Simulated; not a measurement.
# LuCl2, r2SCAN: a self-consistent calculation at fixed positions

Program: an electronic-structure code (development build), plane waves with its own PAW datasets. The cell is a known structure type with other elements put in, then strained and with its atoms displaced. It was generated, and needn't be a real material.

## Input

Lengths are in Å, energies in eV and positions fractional. Keys for the starting density, mixing and convergence are left out.

```yaml
crystal:
  lattice:
    - [0.033511, 3.199756, 3.274252]
    - [3.258483, -0.004872, 3.312636]
    - [3.23372, 3.213376, 0.019891]
  atoms:
    - { symbol: Lu, position: [0.992919, 0.988179, 0.012258] }
    - { symbol: Cl, position: [0.255645, 0.253373, 0.240346] }
    - { symbol: Cl, position: [0.744903, 0.747205, 0.750945] }
kpoints:
  mp_grid: { grid: [5, 5, 5], shift: [0.5, 0.0, 0.0] }
magnetization:
  spin_polarized: false
scf:
  occupations: { method: fermi_dirac, width: 0.0235 }
  lower_state_search: "off"
hamiltonian:
  pseudopotentials: { kind: paw }
  xc: r2scan
basis:
  ecutwfc: 500
```

## Result

- Free energy: -16916.1800 eV per cell, -5638.7267 eV per atom (its zero depends on the PAW datasets)
- Energy extrapolated to zero smearing: -16916.1771 eV per cell
- Valence electrons: 39
- k-points at the start of the run: 63
- Spin: not polarised

Electrons near each atom are the smooth valence density's integral over a sphere (radii in Å: Lu 1.40, Cl 1.28). The spheres may overlap, only waves up to 11 Å⁻¹ are summed, and the values aren't ionic charges.

| Atom | Electrons |
|---|---|
| Lu 1 | 22.77 |
| Cl 2 | 6.32 |
| Cl 3 | 6.32 |

Long-wave Fourier components of the smooth valence density, as its integral over the cell times exp(-iG·r), in electrons:

| h k l | d, Å | Re | Im |
|---|---|---|---|
| 0 1 0 | 3.767 | 18.9 | 1.43 |
| 1 1 1 | 3.760 | 19.3 | 0.81 |
| 0 0 1 | 3.730 | 19.3 | -1.47 |
| 1 0 0 | 3.709 | 18.7 | 0.85 |
| 1 1 0 | 3.283 | 10.0 | 2.18 |
| 0 1 1 | 3.229 | 10.1 | -0.25 |
| 1 0 1 | 3.209 | 10.1 | -0.79 |
| 1 2 1 | 2.323 | 18.7 | 1.77 |
| 0 1 -1 | 2.301 | 18.4 | 2.03 |
| 2 1 1 | 2.288 | 18.4 | 1.32 |
| 1 0 -1 | 2.282 | 18.3 | 1.60 |
| 1 1 2 | 2.279 | 18.4 | -0.29 |
| 1 -1 0 | 2.273 | 18.3 | -0.42 |
| 1 2 0 | 1.985 | 12.4 | 2.40 |

This state isn't known to be the ground state.
